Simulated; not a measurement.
# Ir4Ge4Pr2, r2SCAN: a self-consistent calculation at fixed positions

Program: an electronic-structure code (development build), plane waves with its own PAW datasets. The cell is a known structure type with other elements put in, then strained and with its atoms displaced. It was generated, and needn't be a real material.

## Input

Lengths are in Å, energies in eV and positions fractional. Keys for the starting density, mixing and convergence are left out.

```yaml
crystal:
  lattice:
    - [4.286595, 0.027572, -0.019101]
    - [0.027572, 4.210393, 0.079828]
    - [-0.045455, 0.189969, 9.897373]
  atoms:
    - { symbol: Ir, position: [4.8e-05, 0.995724, 0.995688] }
    - { symbol: Ir, position: [0.505387, 0.490227, 0.001478] }
    - { symbol: Ge, position: [0.022236, 0.488912, 0.863929] }
    - { symbol: Ge, position: [0.503325, 0.008599, 0.140861] }
    - { symbol: Pr, position: [0.99757, 0.506477, 0.268334] }
    - { symbol: Pr, position: [0.49849, 0.000917, 0.747886] }
    - { symbol: Ge, position: [0.000832, 0.010388, 0.502659] }
    - { symbol: Ge, position: [0.496353, 0.513999, 0.49656] }
    - { symbol: Ir, position: [0.005351, 0.491089, 0.625803] }
    - { symbol: Ir, position: [0.509805, 0.003982, 0.358984] }
kpoints:
  mp_grid: { grid: [4, 4, 2], shift: [0.5, 0.5, 0.0] }
magnetization:
  spin_polarized: false
scf:
  occupations: { method: gaussian, width: 0.0123 }
  lower_state_search: standard
hamiltonian:
  pseudopotentials: { kind: paw }
  xc: r2scan
basis:
  ecutwfc: 500
```

## Result

- Free energy: -78908.8707 eV per cell, -7890.8871 eV per atom (its zero depends on the PAW datasets)
- Energy extrapolated to zero smearing: -78908.8698 eV per cell
- Valence electrons: 150
- k-points at the start of the run: 16
- Spin: not polarised

Electrons near each atom are the smooth valence density's integral over a sphere (radii in Å: Ir 1.40, Ge 1.40, Pr 1.40). The spheres may overlap, only waves up to 11 Å⁻¹ are summed, and the values aren't ionic charges.

| Atom | Electrons |
|---|---|
| Ir 1 | 16.09 |
| Ir 2 | 16.09 |
| Ge 3 | 13.62 |
| Ge 4 | 13.78 |
| Pr 5 | 10.43 |
| Pr 6 | 10.39 |
| Ge 7 | 13.44 |
| Ge 8 | 13.42 |
| Ir 9 | 16.41 |
| Ir 10 | 16.51 |

Long-wave Fourier components of the smooth valence density, as its integral over the cell times exp(-iG·r), in electrons:

| h k l | d, Å | Re | Im |
|---|---|---|---|
| 0 0 1 | 9.892 | -0.33 | -1.00 |
| 0 0 2 | 4.946 | 26.4 | 2.34 |
| 1 0 0 | 4.286 | -0.06 | -0.83 |
| 0 1 0 | 4.208 | 0.05 | -2.37 |
| 1 0 -1 | 3.946 | -3.95 | -21.2 |
| 0 1 1 | 3.926 | 2.17 | -20.1 |
| 1 0 1 | 3.919 | 0.92 | 20.5 |
| 0 1 -1 | 3.820 | 0.65 | 18.2 |
| 0 0 3 | 3.297 | 3.83 | 3.43 |
| 0 1 2 | 3.267 | -3.16 | -0.12 |
| 1 0 -2 | 3.254 | 2.28 | 0.01 |
| 1 0 2 | 3.224 | 3.39 | 0.16 |
| 0 1 -2 | 3.146 | -2.43 | 0.18 |
| 1 1 0 | 3.023 | -11.1 | 1.41 |

This state isn't known to be the ground state.
